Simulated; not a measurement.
# PdO2Ag2, a composed functional: a self-consistent calculation at fixed positions

Program: an electronic-structure code (development build), plane waves with its own PAW datasets. The cell is strained, with displaced atoms. It was generated, and needn't be a real material.

## Input

Lengths are in Å, energies in eV and positions fractional. Keys for the starting density, mixing and convergence are left out.

```yaml
crystal:
  lattice:
    - [0.084266, 3.013005, 0.052482]
    - [4.462568, 0.127609, -0.010845]
    - [2.285199, 1.483964, -4.919771]
  atoms:
    - { symbol: Pd, position: [0.992719, 0.015711, 0.989408], spin: 1.0 }
    - { symbol: O, position: [0.389909, 0.865475, 0.272402] }
    - { symbol: O, position: [0.638312, 0.157959, 0.716084] }
    - { symbol: Ag, position: [0.357899, 0.349184, 0.274039] }
    - { symbol: Ag, position: [0.643466, 0.62137, 0.733577] }
kpoints:
  mp_grid: { grid: [4, 3, 2], shift: [0, 0, 0] }
magnetization:
  spin_polarized: true
scf:
  occupations: { method: fermi_dirac }
hamiltonian:
  pseudopotentials: { kind: paw }
  xc: { preset: r2scan0, exx: 0.335 }
basis:
  ecutwfc: 500
```

## Result

The hybrid ran on the mesh above. Its free energy and density were then corrected to a 6×5×4 mesh, by adding the change that an r2SCAN run showed between the two meshes.

- Free energy: -23322.6885 eV per cell, -4664.5377 eV per atom (its zero depends on the PAW datasets)
- Valence electrons: 68
- k-points at the start of the run: 14
- Spin: collinear, with every site's spin moment under 0.01 μB

Electrons near each atom are the smooth valence density's integral over a sphere (radii in Å: Pd 1.40, O 0.95, Ag 1.40). The spheres may overlap, only waves up to 11 Å⁻¹ are summed, and the values aren't ionic charges.

| Atom | Electrons |
|---|---|
| Pd 1 | 17.65 |
| O 2 | 5.68 |
| O 3 | 5.71 |
| Ag 4 | 18.07 |
| Ag 5 | 18.10 |

Long-wave Fourier components of the smooth valence density, as its integral over the cell times exp(-iG·r), in electrons:

| h k l | d, Å | Re | Im |
|---|---|---|---|
| 0 0 1 | 4.938 | 9.03 | 1.01 |
| 0 1 1 | 4.072 | 0.86 | -2.09 |
| 0 1 0 | 4.053 | 0.39 | -3.64 |
| 1 0 0 | 2.906 | -10.3 | 1.14 |
| 1 0 1 | 2.850 | -10.8 | 1.99 |
| 0 1 2 | 2.656 | 22.4 | 1.21 |
| 0 1 -1 | 2.640 | 21.9 | 1.29 |
| 1 1 1 | 2.562 | 24.5 | 2.56 |
| 0 0 2 | 2.469 | -18.3 | 1.79 |
| 1 -1 0 | 2.430 | 23.1 | -0.56 |
| 1 1 0 | 2.299 | 6.34 | -0.95 |
| 1 0 -1 | 2.260 | 31.4 | -0.58 |
| 1 1 2 | 2.250 | 8.94 | 0.48 |
| 0 2 1 | 2.229 | 34.4 | 1.31 |

This state isn't known to be the ground state.
